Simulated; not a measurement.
# Pb3Te4Pd6, PBE: a self-consistent calculation at fixed positions

Program: an electronic-structure code (development build), plane waves with its own PAW datasets. The cell is a crystal's, with a point defect. It was generated, and needn't be a real material.

## Input

Lengths are in Å, energies in eV and positions fractional. Keys for the starting density, mixing and convergence are left out.

```yaml
crystal:
  lattice:
    - [8.944105, -0.11643, 0.168942]
    - [-0.080402, 5.952253, 0.023011]
    - [0.124114, 0.024481, 6.426281]
  atoms:
    - { symbol: Pb, position: [0.252141, 0.756099, 0.806941] }
    - { symbol: Pb, position: [0.755881, 0.253888, 0.182384] }
    - { symbol: Pb, position: [0.745425, 0.731818, 0.752211] }
    - { symbol: Te, position: [0.948459, 0.257559, 0.665529] }
    - { symbol: Te, position: [0.545693, 0.261549, 0.670091] }
    - { symbol: Te, position: [0.455758, 0.745461, 0.348729] }
    - { symbol: Te, position: [0.034613, 0.74313, 0.339874] }
    - { symbol: Pd, position: [0.254691, 0.252486, 0.767162] }
    - { symbol: Pd, position: [0.746262, 0.744519, 0.228046] }
    - { symbol: Pd, position: [0.009275, 0.001813, 0.004684] }
    - { symbol: Pd, position: [0.498302, 0.50164, 0.012861] }
    - { symbol: Pd, position: [0.487931, 0.016768, 0.005806] }
    - { symbol: Pd, position: [0.998528, 0.494578, 0.014295] }
kpoints:
  mp_grid: { grid: [2, 3, 3], shift: [0.5, 0.5, 0.0] }
magnetization:
  spin_polarized: false
scf:
  occupations: { method: fermi_dirac }
  lower_state_search: "off"
hamiltonian:
  pseudopotentials: { kind: paw }
  xc: pbe
basis:
  ecutwfc: 420
```

## Result

- Free energy: -105479.4109 eV per cell, -8113.8008 eV per atom (its zero depends on the PAW datasets)
- Energy extrapolated to zero smearing: -105479.2906 eV per cell
- Valence electrons: 214
- k-points at the start of the run: 9
- Spin: not polarised

Electrons near each atom are the smooth valence density's integral over a sphere (radii in Å: Pb 1.40, Te 1.40, Pd 1.40). The spheres may overlap, only waves up to 11 Å⁻¹ are summed, and the values aren't ionic charges.

| Atom | Electrons |
|---|---|
| Pb 1 | 11.92 |
| Pb 2 | 11.95 |
| Pb 3 | 11.87 |
| Te 4 | 14.06 |
| Te 5 | 14.12 |
| Te 6 | 14.09 |
| Te 7 | 14.10 |
| Pd 8 | 17.15 |
| Pd 9 | 17.22 |
| Pd 10 | 17.23 |
| Pd 11 | 17.26 |
| Pd 12 | 17.23 |
| Pd 13 | 17.30 |

Long-wave Fourier components of the smooth valence density, as its integral over the cell times exp(-iG·r), in electrons:

| h k l | d, Å | Re | Im |
|---|---|---|---|
| 1 0 0 | 8.937 | -0.89 | 12.1 |
| 0 0 1 | 6.423 | 48.7 | 9.42 |
| 0 1 0 | 5.950 | -4.64 | 9.21 |
| 1 0 1 | 5.313 | 28.1 | -2.89 |
| 1 0 -1 | 5.123 | -27.2 | 0.72 |
| 1 -1 0 | 5.015 | 6.15 | -4.73 |
| 1 1 0 | 4.893 | -5.63 | -4.11 |
| 2 0 0 | 4.468 | 40.1 | 3.75 |
| 0 1 1 | 4.383 | 42.3 | -2.95 |
| 0 1 -1 | 4.347 | -39.9 | -4.33 |
| 1 -1 1 | 3.981 | 4.47 | 5.28 |
| 1 1 1 | 3.946 | -2.42 | -7.99 |
| 1 -1 -1 | 3.925 | 1.66 | -11.5 |
| 1 1 -1 | 3.841 | -3.42 | 6.06 |

This state isn't known to be the ground state.
